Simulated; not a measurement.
# Li2YbIn, HSE06: a self-consistent calculation at fixed positions

Program: an electronic-structure code (development build), plane waves with its own PAW datasets. The cell is a known structure type with other elements put in, then strained and with its atoms displaced. It was generated, and needn't be a real material.

## Input

Lengths are in Å, energies in eV and positions fractional. Keys for the starting density, mixing and convergence are left out.

```yaml
crystal:
  lattice:
    - [-0.024968, 3.460179, 3.432526]
    - [3.245499, 0.070195, 3.337363]
    - [3.369366, 3.488883, -0.053672]
  atoms:
    - { symbol: Li, position: [0.7154, 0.748463, 0.775473] }
    - { symbol: Li, position: [0.314283, 0.284927, 0.195789] }
    - { symbol: Yb, position: [0.473188, 0.527103, 0.450473], spin: 1.0 }
    - { symbol: In, position: [0.998827, 0.95096, 0.026775] }
kpoints:
  mp_grid: { grid: [3, 3, 3], shift: [0, 0, 0] }
magnetization:
  spin_polarized: true
scf:
  occupations: { method: methfessel_paxton, width: 0.111 }
hamiltonian:
  pseudopotentials: { kind: paw }
  xc: hse06
basis:
  ecutwfc: 420
```

## Result

The hybrid ran on the mesh above. Its free energy and density were then corrected to a 5×5×5 mesh, by adding the change that a PBE run showed between the two meshes.

- Free energy: -19805.5077 eV per cell, -4951.3769 eV per atom (its zero depends on the PAW datasets)
- Valence electrons: 43
- k-points at the start of the run: 14
- Spin: collinear
- Total spin moment of the cell: about 0.0 μB

Electrons near each atom are the smooth valence density's integral over a sphere (radii in Å: Li 1.40, Yb 1.40, In 1.40). The spheres may overlap, only waves up to 11 Å⁻¹ are summed, and the values aren't ionic charges. The spin moments are the program's own, from other spheres that don't overlap.

| Atom | Electrons | Spin moment, μB |
|---|---|---|
| Li 1 | 2.84 | 0.01 |
| Li 2 | 2.94 | 0.01 |
| Yb 3 | 22.14 | 0.01 |
| In 4 | 11.60 | 0.01 |

Long-wave Fourier components of the smooth valence density, as its integral over the cell times exp(-iG·r), in electrons:

| h k l | d, Å | Re | Im |
|---|---|---|---|
| 0 0 1 | 3.994 | -7.64 | -7.30 |
| 1 0 0 | 3.948 | -10.6 | -2.97 |
| 1 1 1 | 3.907 | -7.92 | -4.44 |
| 0 1 0 | 3.801 | -10.1 | 5.97 |
| 1 0 1 | 3.438 | 20.1 | 6.82 |
| 1 1 0 | 3.409 | 22.1 | 3.30 |
| 0 1 1 | 3.316 | 21.5 | 3.66 |
| 2 1 1 | 2.437 | 21.5 | 6.99 |
| 1 0 -1 | 2.432 | 22.9 | -1.51 |
| 1 1 2 | 2.423 | 21.0 | 8.16 |
| 0 1 -1 | 2.405 | 20.9 | -4.44 |
| 1 -1 0 | 2.352 | 21.8 | 3.01 |
| 1 2 1 | 2.326 | 21.9 | 3.84 |
| 1 0 2 | 2.083 | -4.75 | -10.6 |

This state isn't known to be the ground state.
